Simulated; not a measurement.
# Mg2Sr2Sb2, r2SCAN: a self-consistent calculation at fixed positions

Program: an electronic-structure code (development build), plane waves with its own PAW datasets. The cell is a known structure type with other elements put in, at an estimated volume. It was generated, and needn't be a real material.

## Input

Lengths are in Å, energies in eV and positions fractional. Keys for the starting density, mixing and convergence are left out.

```yaml
crystal:
  lattice:
    - [4.901771, 0.0, 0.0]
    - [0.0, 4.901771, 0.0]
    - [0.0, 0.0, 8.04847]
  atoms:
    - { symbol: Mg, position: [0.0, 0.0, 0.0] }
    - { symbol: Mg, position: [0.5, 0.5, 0.0] }
    - { symbol: Sr, position: [0.5, 0.0, 0.63839] }
    - { symbol: Sr, position: [0.0, 0.5, 0.36161] }
    - { symbol: Sb, position: [0.5, 0.0, 0.22429] }
    - { symbol: Sb, position: [0.0, 0.5, 0.77571] }
kpoints:
  mp_grid: { grid: [4, 4, 3], shift: [0.5, 0.5, 0.5] }
magnetization:
  spin_polarized: false
scf:
  occupations: { method: fermi_dirac, width: 0.0128 }
  lower_state_search: "off"
hamiltonian:
  pseudopotentials: { kind: paw }
  xc: r2scan
basis:
  ecutwfc: 500
```

## Result

- Free energy: -23965.2576 eV per cell, -3994.2096 eV per atom (its zero depends on the PAW datasets)
- Energy extrapolated to zero smearing: -23965.2576 eV per cell
- Valence electrons: 70
- k-points at the start of the run: 6
- Spin: not polarised

Electrons near each atom are the smooth valence density's integral over a sphere (radii in Å: Mg 1.40, Sr 1.40, Sb 1.40). The spheres may overlap, only waves up to 11 Å⁻¹ are summed, and the values aren't ionic charges.

| Atom | Electrons |
|---|---|
| Mg 1 | 8.79 |
| Mg 2 | 8.79 |
| Sr 3 | 8.00 |
| Sr 4 | 8.00 |
| Sb 5 | 13.14 |
| Sb 6 | 13.14 |

Long-wave Fourier components of the smooth valence density, as its integral over the cell times exp(-iG·r), in electrons:

| h k l | d, Å | Re | Im |
|---|---|---|---|
| 0 0 1 | 8.049 | 11.8 | 0.00 |
| 0 1 1 | 4.186 | 0.00 | -12.6 |
| 0 1 -1 | 4.186 | 0.00 | 12.6 |
| 1 0 1 | 4.186 | 0.00 | 12.6 |
| 1 0 -1 | 4.186 | 0.00 | -12.6 |
| 0 0 2 | 4.024 | -6.89 | 0.00 |
| 1 1 0 | 3.466 | -15.5 | 0.00 |
| 1 -1 0 | 3.466 | -15.5 | 0.00 |
| 1 1 1 | 3.183 | 17.7 | 0.00 |
| 1 1 -1 | 3.183 | 17.7 | 0.00 |
| 1 -1 1 | 3.183 | 17.7 | 0.00 |
| 1 -1 -1 | 3.183 | 17.7 | 0.00 |
| 0 1 2 | 3.110 | 0.00 | -15.3 |
| 0 1 -2 | 3.110 | 0.00 | 15.3 |

This state isn't known to be the ground state.
